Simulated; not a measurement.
# Ba2Sb6NaOs, PBE +U: a self-consistent calculation at fixed positions

Program: an electronic-structure code (development build), plane waves with its own PAW datasets. The cell is a known structure type with other elements put in, at an estimated volume. It was generated, and needn't be a real material.

## Input

Lengths are in Å, energies in eV and positions fractional. Keys for the starting density, mixing and convergence are left out.

```yaml
crystal:
  lattice:
    - [0.0, 5.127364, 5.127364]
    - [5.127364, 0.0, 5.127364]
    - [5.127364, 5.127364, 0.0]
  atoms:
    - { symbol: Ba, position: [0.25, 0.25, 0.25] }
    - { symbol: Ba, position: [0.75, 0.75, 0.75] }
    - { symbol: Sb, position: [0.7744, 0.2256, 0.2256] }
    - { symbol: Sb, position: [0.2256, 0.7744, 0.2256] }
    - { symbol: Sb, position: [0.2256, 0.7744, 0.7744] }
    - { symbol: Sb, position: [0.7744, 0.2256, 0.7744] }
    - { symbol: Sb, position: [0.2256, 0.2256, 0.7744] }
    - { symbol: Sb, position: [0.7744, 0.7744, 0.2256] }
    - { symbol: Na, position: [0.5, 0.5, 0.5] }
    - { symbol: Os, position: [0.0, 0.0, 0.0], spin: 2.0 }
kpoints:
  mp_grid: { grid: [3, 3, 3], shift: [0.0, 0.0, 0.0] }
magnetization:
  spin_polarized: true
scf:
  occupations: { method: fermi_dirac }
hamiltonian:
  pseudopotentials: { kind: paw }
  xc: pbe
  hubbard:
    sites: [{ species: Os, l: d, u_eff: 3.34 }]
    projectors: all-electron-ortho-atomic
basis:
  ecutwfc: 420
```

## Result

- Free energy: -63669.7906 eV per cell, -6366.9791 eV per atom (its zero depends on the PAW datasets)
- Energy extrapolated to zero smearing: -63669.6305 eV per cell
- Valence electrons: 135
- k-points at the start of the run: 4
- Spin: collinear, with every site's spin moment under 0.01 μB

Electrons near each atom are the smooth valence density's integral over a sphere (radii in Å: Ba 1.40, Sb 1.40, Na 1.40, Os 1.40). The spheres may overlap, only waves up to 11 Å⁻¹ are summed, and the values aren't ionic charges.

| Atom | Electrons |
|---|---|
| Ba 1 | 7.38 |
| Ba 2 | 7.38 |
| Sb 3 | 13.34 |
| Sb 4 | 13.34 |
| Sb 5 | 13.34 |
| Sb 6 | 13.34 |
| Sb 7 | 13.34 |
| Sb 8 | 13.34 |
| Na 9 | 8.58 |
| Os 10 | 16.52 |

Eigenvalues of the Hubbard occupation matrices (spin up; spin down):

- Os 10 5d: 0.69 0.69 0.86 0.86 0.86; 0.69 0.69 0.86 0.86 0.86

Long-wave Fourier components of the smooth valence density, as its integral over the cell times exp(-iG·r), in electrons:

| h k l | d, Å | Re | Im |
|---|---|---|---|
| 0 0 1 | 5.921 | 17.3 | 0.00 |
| 0 1 0 | 5.921 | 17.3 | 0.00 |
| 1 0 0 | 5.921 | 17.3 | 0.00 |
| 1 1 1 | 5.921 | 17.3 | 0.00 |
| 0 1 1 | 5.127 | 33.4 | 0.00 |
| 1 0 1 | 5.127 | 33.4 | 0.00 |
| 1 1 0 | 5.127 | 33.4 | 0.00 |
| 0 1 -1 | 3.626 | 8.62 | 0.00 |
| 1 0 -1 | 3.626 | 8.62 | 0.00 |
| 1 1 2 | 3.626 | 8.62 | 0.00 |
| 1 2 1 | 3.626 | 8.62 | 0.00 |
| 1 -1 0 | 3.626 | 8.62 | 0.00 |
| 2 1 1 | 3.626 | 8.62 | 0.00 |
| 0 1 2 | 3.092 | 0.48 | 0.00 |

This state isn't known to be the ground state.
